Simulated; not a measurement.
# SrGeO3, r2SCAN: a self-consistent calculation at fixed positions

Program: an electronic-structure code (development build), plane waves with its own PAW datasets. The cell matches entry 1551295 of the Crystallography Open Database, at 0.988 times its volume per atom.

## Input

Lengths are in Å, energies in eV and positions fractional. Keys for the starting density, mixing and convergence are left out.

```yaml
crystal:
  lattice:
    - [3.776868, 0.0, 0.0]
    - [0.0, 3.776868, 0.0]
    - [0.0, 0.0, 3.776868]
  atoms:
    - { symbol: Sr, position: [0.0, 0.0, 0.0], spin: 0.2 }
    - { symbol: Ge, position: [0.5, 0.5, 0.5], spin: 0.2 }
    - { symbol: O, position: [0.0, 0.5, 0.5], spin: 0.2 }
    - { symbol: O, position: [0.5, 0.0, 0.5], spin: 0.2 }
    - { symbol: O, position: [0.5, 0.5, 0.0], spin: 0.2 }
kpoints:
  mp_grid: { grid: [5, 5, 5], shift: [0.0, 0.0, 0.0] }
magnetization:
  spin_polarized: true
scf:
  occupations: { method: fermi_dirac, width: 0.0804 }
hamiltonian:
  pseudopotentials: { kind: paw }
  xc: r2scan
basis:
  ecutwfc: 500
total_charge: -1.0
```

## Result

- Free energy: -9552.2302 eV per cell, -1910.4460 eV per atom (its zero depends on the PAW datasets)
- Energy extrapolated to zero smearing: -9552.2134 eV per cell
- Valence electrons: 43
- k-points at the start of the run: 10
- Spin: collinear, with every site's spin moment under 0.01 μB

Electrons near each atom are the smooth valence density's integral over a sphere (radii in Å: Sr 1.40, Ge 1.40, O 0.95). The spheres may overlap, only waves up to 11 Å⁻¹ are summed, and the values aren't ionic charges.

| Atom | Electrons |
|---|---|
| Sr 1 | 8.28 |
| Ge 2 | 14.92 |
| O 3 | 5.90 |
| O 4 | 5.90 |
| O 5 | 5.90 |

Long-wave Fourier components of the smooth valence density, as its integral over the cell times exp(-iG·r), in electrons:

| h k l | d, Å | Re | Im |
|---|---|---|---|
| 0 0 1 | 3.777 | -9.92 | 0.00 |
| 0 1 0 | 3.777 | -9.92 | 0.00 |
| 1 0 0 | 3.777 | -9.92 | 0.00 |
| 0 1 1 | 2.671 | 8.74 | 0.00 |
| 0 1 -1 | 2.671 | 8.74 | 0.00 |
| 1 0 1 | 2.671 | 8.74 | 0.00 |
| 1 0 -1 | 2.671 | 8.74 | 0.00 |
| 1 1 0 | 2.671 | 8.74 | 0.00 |
| 1 -1 0 | 2.671 | 8.74 | 0.00 |
| 1 1 1 | 2.181 | 5.32 | 0.00 |
| 1 1 -1 | 2.181 | 5.32 | 0.00 |
| 1 -1 1 | 2.181 | 5.32 | 0.00 |
| 1 -1 -1 | 2.181 | 5.32 | 0.00 |
| 0 0 2 | 1.888 | 17.5 | 0.00 |

This state isn't known to be the ground state.
